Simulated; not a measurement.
# Bi4O8Ho2Br2, PBE: a self-consistent calculation at fixed positions

Program: an electronic-structure code (development build), plane waves with its own PAW datasets. The cell is strained, with displaced atoms. It was generated, and needn't be a real material.

## Input

Lengths are in Å, energies in eV and positions fractional. Keys for the starting density, mixing and convergence are left out.

```yaml
crystal:
  lattice:
    - [7.611975, -0.288814, -0.074413]
    - [-0.144407, 3.747129, -0.240326]
    - [-0.087997, -0.56839, 9.724771]
  atoms:
    - { symbol: Bi, position: [0.254229, 0.504743, 0.724505] }
    - { symbol: Bi, position: [0.743736, 0.500853, 0.730642] }
    - { symbol: Bi, position: [0.260188, 0.515998, 0.279354] }
    - { symbol: Bi, position: [0.748594, 0.505582, 0.270972] }
    - { symbol: O, position: [0.25514, 0.004491, 0.852097] }
    - { symbol: O, position: [0.742028, 0.031556, 0.839437] }
    - { symbol: O, position: [0.98585, 0.483221, 0.840195] }
    - { symbol: O, position: [0.48869, 0.510749, 0.850296] }
    - { symbol: O, position: [0.252055, 0.995695, 0.156633] }
    - { symbol: O, position: [0.749112, 0.980377, 0.137961] }
    - { symbol: O, position: [0.010186, 0.477354, 0.156281] }
    - { symbol: O, position: [0.500021, 0.499232, 0.151912] }
    - { symbol: Ho, position: [0.006432, 0.028785, 0.003311] }
    - { symbol: Ho, position: [0.500017, 0.980718, 0.010024] }
    - { symbol: Br, position: [0.992432, 0.980794, 0.494957] }
    - { symbol: Br, position: [0.492545, 0.033259, 0.499532] }
kpoints:
  mp_grid: { grid: [3, 5, 2], shift: [0.0, 0.5, 0.0] }
magnetization:
  spin_polarized: false
scf:
  occupations: { method: fermi_dirac }
  lower_state_search: "off"
hamiltonian:
  pseudopotentials: { kind: paw }
  xc: pbe
basis:
  ecutwfc: 420
```

## Result

- Free energy: -82333.1240 eV per cell, -5145.8203 eV per atom (its zero depends on the PAW datasets)
- Energy extrapolated to zero smearing: -82332.4517 eV per cell
- Valence electrons: 164
- k-points at the start of the run: 16
- Spin: not polarised

Electrons near each atom are the smooth valence density's integral over a sphere (radii in Å: Bi 1.40, O 0.95, Ho 1.40, Br 1.40). The spheres may overlap, only waves up to 11 Å⁻¹ are summed, and the values aren't ionic charges.

| Atom | Electrons |
|---|---|
| Bi 1 | 12.78 |
| Bi 2 | 12.88 |
| Bi 3 | 12.79 |
| Bi 4 | 12.71 |
| O 5 | 5.68 |
| O 6 | 5.70 |
| O 7 | 5.67 |
| O 8 | 5.71 |
| O 9 | 5.70 |
| O 10 | 5.68 |
| O 11 | 5.70 |
| O 12 | 5.72 |
| Ho 13 | 18.99 |
| Ho 14 | 19.04 |
| Br 15 | 6.08 |
| Br 16 | 6.09 |

Long-wave Fourier components of the smooth valence density, as its integral over the cell times exp(-iG·r), in electrons:

| h k l | d, Å | Re | Im |
|---|---|---|---|
| 0 0 1 | 9.666 | 45.5 | -1.43 |
| 1 0 0 | 7.593 | -2.42 | -1.02 |
| 1 0 -1 | 6.048 | 0.56 | -0.15 |
| 1 0 1 | 5.897 | -1.54 | 0.82 |
| 0 0 2 | 4.833 | -13.2 | -2.09 |
| 1 0 -2 | 4.126 | 0.20 | -1.86 |
| 1 0 2 | 4.030 | 1.24 | 0.31 |
| 2 0 0 | 3.797 | 0.74 | 1.17 |
| 0 1 0 | 3.718 | 0.44 | -0.95 |
| 0 1 -1 | 3.623 | 26.3 | -0.12 |
| 2 0 -1 | 3.566 | 28.1 | 0.17 |
| 2 0 1 | 3.503 | 27.2 | -3.35 |
| 1 -1 0 | 3.448 | -0.27 | 4.23 |
| 1 -1 1 | 3.358 | -0.32 | 4.45 |

This state isn't known to be the ground state.
